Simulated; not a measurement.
# CsClBe3Pd9, r2SCAN: a self-consistent calculation at fixed positions

Program: an electronic-structure code (development build), plane waves with its own PAW datasets. The cell is a stack of two films. It was generated, and needn't be a real material.

## Input

Lengths are in Å, energies in eV and positions fractional. Keys for the starting density, mixing and convergence are left out.

```yaml
crystal:
  lattice:
    - [4.82581, -0.036304, 0.005643]
    - [2.444344, -4.096398, -0.049774]
    - [0.014735, 0.158577, 12.755999]
  atoms:
    - { symbol: Cs, position: [0.756854, 0.048228, 0.228793] }
    - { symbol: Cl, position: [0.11883, 0.412136, 0.080108] }
    - { symbol: Be, position: [0.523324, 0.155889, 0.421506] }
    - { symbol: Pd, position: [0.12986, 0.889636, 0.428508] }
    - { symbol: Pd, position: [0.809018, 0.547886, 0.427294] }
    - { symbol: Be, position: [0.461341, 0.208586, 0.691] }
    - { symbol: Be, position: [0.851483, 0.503116, 0.797802] }
    - { symbol: Pd, position: [0.970682, 0.222641, 0.58358] }
    - { symbol: Pd, position: [0.482134, 0.709801, 0.582125] }
    - { symbol: Pd, position: [0.989977, 0.668035, 0.585146] }
    - { symbol: Pd, position: [0.30986, 0.559509, 0.89937] }
    - { symbol: Pd, position: [0.309047, 0.035603, 0.913671] }
    - { symbol: Pd, position: [0.820469, 0.035985, 0.901141] }
    - { symbol: Pd, position: [0.161565, 0.877337, 0.736533] }
kpoints:
  mp_grid: { grid: [4, 5, 2], shift: [0.5, 0.5, 0.0] }
magnetization:
  spin_polarized: false
scf:
  occupations: { method: fermi_dirac, width: 0.0132 }
  lower_state_search: "off"
hamiltonian:
  pseudopotentials: { kind: paw }
  xc: r2scan
basis:
  ecutwfc: 500
```

## Result

- Free energy: -69913.1151 eV per cell, -4993.7939 eV per atom (its zero depends on the PAW datasets)
- Energy extrapolated to zero smearing: -69913.1126 eV per cell
- Valence electrons: 184
- k-points at the start of the run: 20
- Spin: not polarised

Electrons near each atom are the smooth valence density's integral over a sphere (radii in Å: Cs 1.40, Cl 1.28, Be 1.31, Pd 1.40). The spheres may overlap, only waves up to 11 Å⁻¹ are summed, and the values aren't ionic charges.

| Atom | Electrons |
|---|---|
| Cs 1 | 6.74 |
| Cl 2 | 6.22 |
| Be 3 | 1.48 |
| Pd 4 | 17.62 |
| Pd 5 | 17.70 |
| Be 6 | 1.37 |
| Be 7 | 1.38 |
| Pd 8 | 18.32 |
| Pd 9 | 18.20 |
| Pd 10 | 18.17 |
| Pd 11 | 17.87 |
| Pd 12 | 17.76 |
| Pd 13 | 17.81 |
| Pd 14 | 17.78 |

Long-wave Fourier components of the smooth valence density, as its integral over the cell times exp(-iG·r), in electrons:

| h k l | d, Å | Re | Im |
|---|---|---|---|
| 0 0 1 | 12.753 | -29.8 | 49.2 |
| 0 0 2 | 6.376 | 41.2 | 20.0 |
| 0 0 3 | 4.251 | -13.4 | 39.9 |
| 1 1 0 | 4.181 | 27.2 | -14.8 |
| 1 0 0 | 4.125 | 34.6 | -18.6 |
| 0 1 0 | 4.077 | 14.0 | 28.3 |
| 1 1 -1 | 3.985 | -6.90 | 12.6 |
| 1 1 1 | 3.960 | 0.14 | 50.3 |
| 1 0 1 | 3.942 | -3.00 | -12.3 |
| 0 1 -1 | 3.912 | 28.1 | -36.2 |
| 1 0 -1 | 3.908 | -46.1 | -20.4 |
| 0 1 1 | 3.855 | 5.01 | -13.9 |
| 1 1 -2 | 3.514 | 0.66 | -25.4 |
| 1 0 2 | 3.488 | 13.7 | -5.55 |

This state isn't known to be the ground state.
